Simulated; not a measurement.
# Se3Cu2Al2, PBE +U: a self-consistent calculation at fixed positions

Program: an electronic-structure code (development build), plane waves with its own PAW datasets. The cell is a crystal's, with a point defect. It was generated, and needn't be a real material.

## Input

Lengths are in Å, energies in eV and positions fractional. Keys for the starting density, mixing and convergence are left out.

```yaml
crystal:
  lattice:
    - [-0.061581, 5.570274, 0.092138]
    - [5.375173, -0.061581, 0.053526]
    - [2.604757, 2.664768, -5.136156]
  atoms:
    - { symbol: Se, position: [0.336714, 0.397854, 0.737914] }
    - { symbol: Se, position: [0.615943, 0.120979, 0.257071] }
    - { symbol: Se, position: [0.131093, 0.617315, 0.26737] }
    - { symbol: Cu, position: [0.033499, 0.024578, 0.957999] }
    - { symbol: Cu, position: [0.763042, 0.25443, 0.541198] }
    - { symbol: Al, position: [0.501257, 0.480543, 0.021531] }
    - { symbol: Al, position: [0.242974, 0.810892, 0.497689] }
kpoints:
  mp_grid: { grid: [4, 4, 4], shift: [0.5, 0.5, 0.0] }
magnetization:
  spin_polarized: true
scf:
  occupations: { method: fermi_dirac }
hamiltonian:
  pseudopotentials: { kind: paw }
  xc: pbe
  hubbard:
    projectors: all-electron-ortho-atomic
    sites: [{ species: Cu, l: d, u_eff: 2.85 }]
    double_counting: amf
basis:
  ecutwfc: 420
```

## Result

- Free energy: -30732.8171 eV per cell, -4390.4024 eV per atom (its zero depends on the PAW datasets)
- Energy extrapolated to zero smearing: -30732.8143 eV per cell
- Valence electrons: 92
- k-points at the start of the run: 32
- Spin: collinear, with every site's spin moment under 0.01 μB

Electrons near each atom are the smooth valence density's integral over a sphere (radii in Å: Se 1.40, Cu 1.40, Al 1.40). The spheres may overlap, only waves up to 11 Å⁻¹ are summed, and the values aren't ionic charges.

| Atom | Electrons |
|---|---|
| Se 1 | 15.40 |
| Se 2 | 15.39 |
| Se 3 | 15.29 |
| Cu 4 | 18.60 |
| Cu 5 | 18.38 |
| Al 6 | 2.20 |
| Al 7 | 2.41 |

Long-wave Fourier components of the smooth valence density, as its integral over the cell times exp(-iG·r), in electrons:

| h k l | d, Å | Re | Im |
|---|---|---|---|
| 0 0 1 | 5.206 | -3.24 | -5.09 |
| 1 0 0 | 4.980 | 8.60 | -0.77 |
| 1 0 1 | 4.841 | 20.3 | -17.8 |
| 0 1 0 | 4.815 | 4.27 | -26.6 |
| 0 1 1 | 4.736 | 28.8 | 6.13 |
| 1 -1 0 | 3.911 | -13.3 | 4.80 |
| 1 1 1 | 3.822 | 13.5 | 1.55 |
| 1 -1 -1 | 3.141 | 34.2 | -34.6 |
| 1 1 0 | 3.139 | 27.5 | 26.5 |
| 1 -1 1 | 3.114 | 26.9 | 30.9 |
| 1 1 2 | 3.027 | 27.5 | -38.8 |
| 1 0 -1 | 2.991 | 6.53 | -14.7 |
| 0 1 -1 | 2.943 | 4.41 | 16.2 |
| 1 0 2 | 2.901 | 27.4 | 27.3 |

This state isn't known to be the ground state.
